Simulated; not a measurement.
# O2GaRb, a composed functional: a self-consistent calculation at fixed positions

Program: an electronic-structure code (development build), plane waves with its own PAW datasets. The cell is a known structure type with other elements put in, at an estimated volume, with no exact symmetry. It was generated, and needn't be a real material.

## Input

Lengths are in Å, energies in eV and positions fractional. Keys for the starting density, mixing and convergence are left out.

```yaml
crystal:
  lattice:
    - [3.39580362, -0.02343614, 0.02169376]
    - [-1.71819776, 2.99787136, 0.01391805]
    - [-1.66400488, 1.06070359, 6.32502792]
  atoms:
    - { symbol: O, position: [0.192364, 0.760942, 0.668319] }
    - { symbol: O, position: [0.824897, 0.276553, 0.336965] }
    - { symbol: Ga, position: [0.505178, 0.48, 0.509067] }
    - { symbol: Rb, position: [0.045726, 0.016647, 0.998556] }
kpoints:
  mp_grid: { grid: [6, 6, 3], shift: [0.0, 0.5, 0.0] }
magnetization:
  spin_polarized: false
scf:
  occupations: { method: gaussian, width: 0.1267 }
  lower_state_search: "off"
hamiltonian:
  pseudopotentials: { kind: paw }
  xc: { exchange: { rpbe: 0.33, pbe: 0.67 }, correlation: pbe }
basis:
  ecutwfc: 420
```

## Result

- Free energy: -8191.0030 eV per cell, -2047.7507 eV per atom (its zero depends on the PAW datasets)
- Energy extrapolated to zero smearing: -8191.0030 eV per cell
- Valence electrons: 34
- k-points at the start of the run: 54
- Spin: not polarised

Electrons near each atom are the smooth valence density's integral over a sphere (radii in Å: O 0.95, Ga 1.40, Rb 1.40). The spheres may overlap, only waves up to 11 Å⁻¹ are summed, and the values aren't ionic charges.

| Atom | Electrons |
|---|---|
| O 1 | 5.56 |
| O 2 | 5.54 |
| Ga 3 | 11.78 |
| Rb 4 | 7.53 |

Long-wave Fourier components of the smooth valence density, as the integral over the cell of the density times exp(-iG·r), in electrons:

| h k l | d, Å | Re | Im |
|---|---|---|---|
| 0 0 1 | 6.327 | -10.2 | 0.80 |
| 0 0 2 | 3.163 | 8.93 | -0.80 |
| 0 1 0 | 2.942 | -5.17 | -1.47 |
| 1 -1 -1 | 2.932 | -3.37 | 0.23 |
| 1 0 0 | 2.908 | -1.34 | -1.05 |
| 0 1 1 | 2.862 | 5.34 | 1.21 |
| 1 -1 0 | 2.836 | 4.27 | -2.59 |
| 1 0 -1 | 2.788 | 3.68 | -0.57 |
| 1 0 1 | 2.518 | 15.8 | -1.94 |
| 1 -1 -2 | 2.514 | 17.3 | -0.40 |
| 0 1 -1 | 2.508 | 18.1 | 0.41 |
| 0 1 2 | 2.366 | 1.44 | -1.34 |
| 1 -1 1 | 2.342 | 0.75 | 1.46 |
| 1 0 -2 | 2.300 | -0.92 | -1.51 |

This state isn't known to be the ground state.
